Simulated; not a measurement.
# Cu2Zn2Sm2, PBE: a self-consistent calculation at fixed positions

Program: an electronic-structure code (development build), plane waves with its own PAW datasets. The cell is a known structure type with other elements put in, then strained and with its atoms displaced. It was generated, and needn't be a real material.

## Input

Lengths are in Å, energies in eV and positions fractional. Keys for the starting density, mixing and convergence are left out.

```yaml
crystal:
  lattice:
    - [4.205642, 0.029824, -0.084066]
    - [-2.076993, 3.513199, 0.060464]
    - [-0.15405, 0.039, 7.750965]
  atoms:
    - { symbol: Cu, position: [0.331061, 0.662621, 0.246797] }
    - { symbol: Cu, position: [0.682093, 0.33788, 0.743602] }
    - { symbol: Zn, position: [0.351694, 0.69568, 0.748851] }
    - { symbol: Zn, position: [0.655273, 0.323856, 0.249212] }
    - { symbol: Sm, position: [0.997155, 0.971426, 0.017025] }
    - { symbol: Sm, position: [0.039465, 0.001366, 0.494286] }
kpoints:
  mp_grid: { grid: [5, 5, 3], shift: [0.0, 0.5, 0.0] }
magnetization:
  spin_polarized: false
scf:
  occupations: { method: cold, width: 0.0119 }
  lower_state_search: "off"
hamiltonian:
  pseudopotentials: { kind: paw }
  xc: pbe
basis:
  ecutwfc: 420
```

## Result

- Free energy: -36368.8018 eV per cell, -6061.4670 eV per atom (its zero depends on the PAW datasets)
- Energy extrapolated to zero smearing: -36368.8019 eV per cell
- Valence electrons: 94
- k-points at the start of the run: 38
- Spin: not polarised

Electrons near each atom are the smooth valence density's integral over a sphere (radii in Å: Cu 1.40, Zn 1.40, Sm 1.40). The spheres may overlap, only waves up to 11 Å⁻¹ are summed, and the values aren't ionic charges.

| Atom | Electrons |
|---|---|
| Cu 1 | 18.74 |
| Cu 2 | 18.66 |
| Zn 3 | 11.51 |
| Zn 4 | 11.58 |
| Sm 5 | 13.74 |
| Sm 6 | 13.72 |

Long-wave Fourier components of the smooth valence density, as its integral over the cell times exp(-iG·r), in electrons:

| h k l | d, Å | Re | Im |
|---|---|---|---|
| 0 0 1 | 7.746 | -0.46 | -2.06 |
| 0 0 2 | 3.873 | -30.1 | -3.70 |
| 1 0 0 | 3.634 | -4.83 | -1.51 |
| 1 -1 0 | 3.588 | -6.30 | -3.81 |
| 0 1 0 | 3.528 | -3.64 | 2.18 |
| 1 0 -1 | 3.328 | 13.0 | 2.31 |
| 1 -1 -1 | 3.306 | -10.1 | 4.37 |
| 1 0 1 | 3.254 | -12.2 | 1.20 |
| 0 1 1 | 3.224 | 9.63 | 2.05 |
| 1 -1 1 | 3.207 | 10.7 | -1.52 |
| 0 1 -1 | 3.198 | -9.68 | 2.72 |
| 1 0 -2 | 2.689 | 35.8 | -2.16 |
| 1 -1 -2 | 2.685 | 38.1 | -3.20 |
| 0 1 2 | 2.622 | 34.8 | 0.72 |

This state isn't known to be the ground state.
